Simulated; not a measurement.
# O4Se4TiGd4, PBE: a self-consistent calculation at fixed positions

Program: an electronic-structure code (development build), plane waves with its own PAW datasets. The cell is disordered. It was generated, and needn't be a real material.

## Input

Lengths are in Å, energies in eV and positions fractional. Keys for the starting density, mixing and convergence are left out.

```yaml
crystal:
  lattice:
    - [5.319722, 0.67882, -0.580531]
    - [-0.231802, 7.756168, 0.290734]
    - [3.269726, 0.607006, 6.081431]
  atoms:
    - { symbol: O, position: [0.30383, 0.868492, 0.919358] }
    - { symbol: O, position: [0.720892, 0.735924, 0.105946] }
    - { symbol: Se, position: [0.903528, 0.985612, 0.979096] }
    - { symbol: Se, position: [0.315917, 0.119897, 0.723217] }
    - { symbol: Se, position: [0.986679, 0.69171, 0.276389] }
    - { symbol: Se, position: [0.435184, 0.101019, 0.039554] }
    - { symbol: Ti, position: [0.626063, 0.603242, 0.671582] }
    - { symbol: Gd, position: [0.875974, 0.220732, 0.516367] }
    - { symbol: Gd, position: [0.332999, 0.87022, 0.427588] }
    - { symbol: O, position: [0.086178, 0.581809, 0.640614] }
    - { symbol: O, position: [0.810678, 0.880843, 0.507453] }
    - { symbol: Gd, position: [0.103011, 0.414465, 0.985637] }
    - { symbol: Gd, position: [0.445034, 0.446648, 0.307797] }
kpoints:
  mp_grid: { grid: [4, 3, 3], shift: [0.0, 0.5, 0.5] }
magnetization:
  spin_polarized: false
scf:
  occupations: { method: fermi_dirac }
  lower_state_search: "off"
hamiltonian:
  pseudopotentials: { kind: paw }
  xc: pbe
basis:
  ecutwfc: 420
```

## Result

- Free energy: -63945.3108 eV per cell, -4918.8701 eV per atom (its zero depends on the PAW datasets)
- Energy extrapolated to zero smearing: -63943.6245 eV per cell
- Valence electrons: 172
- k-points at the start of the run: 19
- Spin: not polarised

Electrons near each atom are the smooth valence density's integral over a sphere (radii in Å: O 0.95, Se 1.40, Ti 1.40, Gd 1.40). The spheres may overlap, only waves up to 11 Å⁻¹ are summed, and the values aren't ionic charges.

| Atom | Electrons |
|---|---|
| O 1 | 5.46 |
| O 2 | 5.49 |
| Se 3 | 14.95 |
| Se 4 | 15.20 |
| Se 5 | 14.99 |
| Se 6 | 15.10 |
| Ti 7 | 10.47 |
| Gd 8 | 15.84 |
| Gd 9 | 15.80 |
| O 10 | 5.47 |
| O 11 | 5.49 |
| Gd 12 | 15.86 |
| Gd 13 | 15.85 |

Long-wave Fourier components of the smooth valence density, as its integral over the cell times exp(-iG·r), in electrons:

| h k l | d, Å | Re | Im |
|---|---|---|---|
| 0 1 0 | 7.709 | 11.1 | 1.77 |
| 0 0 1 | 6.387 | -0.76 | -6.88 |
| 0 1 1 | 5.116 | 25.9 | 4.46 |
| 1 0 0 | 4.978 | 4.77 | -15.6 |
| 1 0 1 | 4.925 | 8.31 | -7.24 |
| 0 1 -1 | 4.742 | -5.81 | -21.2 |
| 1 1 1 | 4.385 | -5.30 | 8.93 |
| 1 1 0 | 4.293 | -14.4 | 1.96 |
| 1 -1 0 | 4.079 | 2.13 | -9.55 |
| 1 -1 1 | 3.949 | 3.13 | 2.06 |
| 0 2 0 | 3.854 | 10.8 | -6.73 |
| 0 2 1 | 3.419 | 41.4 | 8.28 |
| 1 0 -1 | 3.361 | 1.21 | -7.14 |
| 1 0 2 | 3.312 | 33.8 | 11.0 |

This state isn't known to be the ground state.
